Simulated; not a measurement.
# CsP3Zn4, RPBE: a self-consistent calculation at fixed positions

Program: an electronic-structure code (development build), plane waves with its own PAW datasets. The cell is strained, with displaced atoms. It was generated, and needn't be a real material.

## Input

Lengths are in Å, energies in eV and positions fractional. Keys for the starting density, mixing and convergence are left out.

```yaml
crystal:
  lattice:
    - [4.137026, 0.00961, -0.009556]
    - [0.00961, 4.187867, -0.01404]
    - [-0.02417, -0.03551, 10.618228]
  atoms:
    - { symbol: Cs, position: [0.985712, 0.979663, 0.506648] }
    - { symbol: P, position: [0.510012, 0.521571, 0.277715] }
    - { symbol: P, position: [0.504357, 0.527148, 0.709063] }
    - { symbol: P, position: [0.015744, 0.987173, 0.986484] }
    - { symbol: Zn, position: [0.056794, 0.43797, 0.136435] }
    - { symbol: Zn, position: [0.435422, 0.006427, 0.148994] }
    - { symbol: Zn, position: [0.029761, 0.479397, 0.852597] }
    - { symbol: Zn, position: [0.475538, 0.987797, 0.826319] }
kpoints:
  mp_grid: { grid: [4, 4, 2], shift: [0.5, 0.5, 0.5] }
magnetization:
  spin_polarized: false
scf:
  occupations: { method: fermi_dirac }
  lower_state_search: "off"
hamiltonian:
  pseudopotentials: { kind: paw }
  xc: rpbe
basis:
  ecutwfc: 420
```

## Result

- Free energy: -21256.9304 eV per cell, -2657.1163 eV per atom (its zero depends on the PAW datasets)
- Energy extrapolated to zero smearing: -21256.9303 eV per cell
- Valence electrons: 72
- k-points at the start of the run: 16
- Spin: not polarised

Electrons near each atom are the smooth valence density's integral over a sphere (radii in Å: Cs 1.40, P 1.39, Zn 1.40). The spheres may overlap, only waves up to 11 Å⁻¹ are summed, and the values aren't ionic charges.

| Atom | Electrons |
|---|---|
| Cs 1 | 6.71 |
| P 2 | 4.40 |
| P 3 | 4.49 |
| P 4 | 4.59 |
| Zn 5 | 11.28 |
| Zn 6 | 11.29 |
| Zn 7 | 11.22 |
| Zn 8 | 11.29 |

Long-wave Fourier components of the smooth valence density, as its integral over the cell times exp(-iG·r), in electrons:

| h k l | d, Å | Re | Im |
|---|---|---|---|
| 0 0 1 | 10.618 | 21.2 | 2.09 |
| 0 0 2 | 5.309 | -10.7 | -2.19 |
| 0 1 0 | 4.188 | 2.52 | -2.81 |
| 1 0 0 | 4.137 | 1.80 | -10.1 |
| 0 1 -1 | 3.905 | 0.95 | -3.89 |
| 0 1 1 | 3.887 | -4.75 | -3.20 |
| 1 0 -1 | 3.861 | 4.09 | -6.71 |
| 1 0 1 | 3.849 | -1.34 | -6.93 |
| 0 0 3 | 3.539 | -32.5 | -4.37 |
| 0 1 -2 | 3.299 | 8.56 | 1.66 |
| 0 1 2 | 3.277 | 2.42 | -0.63 |
| 1 0 -2 | 3.271 | 16.9 | 1.47 |
| 1 0 2 | 3.256 | 9.56 | 3.78 |
| 1 1 0 | 2.950 | -24.5 | -4.82 |

This state isn't known to be the ground state.
